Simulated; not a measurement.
# In3S3, r2SCAN: a self-consistent calculation at fixed positions

Program: an electronic-structure code (development build), plane waves with its own PAW datasets. The cell is a slab in vacuum. It was generated, and needn't be a real material.

## Input

Lengths are in Å, energies in eV and positions fractional. Keys for the starting density, mixing and convergence are left out.

```yaml
crystal:
  lattice:
    - [8.583213, 0.0, 0.0]
    - [-0.974383, 3.925275, 0.0]
    - [0.0, 0.0, 19.55385389]
  atoms:
    - { symbol: In, position: [0.56988, 0.002951, 0.44194477] }
    - { symbol: In, position: [0.922081, 0.579368, 0.50452768] }
    - { symbol: In, position: [0.345638, 0.32577, 0.56530308] }
    - { symbol: S, position: [0.294697, 0.776166, 0.48291118] }
    - { symbol: S, position: [0.667001, 0.493058, 0.53284487] }
    - { symbol: S, position: [0.908495, 0.962836, 0.43469692] }
kpoints:
  mp_grid: { grid: [2, 5, 1], shift: [0.5, 0.5, 0.0] }
magnetization:
  spin_polarized: false
scf:
  occupations: { method: gaussian, width: 0.0799 }
  lower_state_search: "off"
hamiltonian:
  pseudopotentials: { kind: paw }
  xc: r2scan
efield:
  axis: 3
  dipole_correction: true
basis:
  ecutwfc: 500
```

## Result

- Free energy: -19551.7991 eV per cell, -3258.6332 eV per atom (its zero depends on the PAW datasets)
- Energy extrapolated to zero smearing: -19551.7863 eV per cell
- Valence electrons: 57
- k-points at the start of the run: 5
- Spin: not polarised

Electrons near each atom are the smooth valence density's integral over a sphere (radii in Å: In 1.40, S 1.32). The spheres may overlap, only waves up to 11 Å⁻¹ are summed, and the values aren't ionic charges.

| Atom | Electrons |
|---|---|
| In 1 | 11.35 |
| In 2 | 11.84 |
| In 3 | 11.35 |
| S 4 | 5.30 |
| S 5 | 5.48 |
| S 6 | 5.49 |

Long-wave Fourier components of the smooth valence density, as its integral over the cell times exp(-iG·r), in electrons:

| h k l | d, Å | Re | Im |
|---|---|---|---|
| 0 0 1 | 19.554 | -53.4 | -0.89 |
| 0 0 2 | 9.777 | 43.8 | 1.58 |
| 1 0 0 | 8.330 | -6.59 | 3.22 |
| 1 0 1 | 7.664 | 10.7 | -4.21 |
| 1 0 -1 | 7.664 | 0.47 | -2.48 |
| 0 0 3 | 6.518 | -30.6 | -1.92 |
| 1 0 2 | 6.341 | -11.6 | 4.95 |
| 1 0 -2 | 6.341 | 6.01 | 2.35 |
| 1 0 3 | 5.133 | 9.20 | -5.09 |
| 1 0 -3 | 5.133 | -11.3 | -2.92 |
| 0 0 4 | 4.888 | 17.2 | 1.87 |
| 1 0 4 | 4.216 | -4.19 | 4.56 |
| 1 0 -4 | 4.216 | 14.5 | 3.97 |
| 2 0 0 | 4.165 | 3.92 | 11.6 |

This state isn't known to be the ground state.
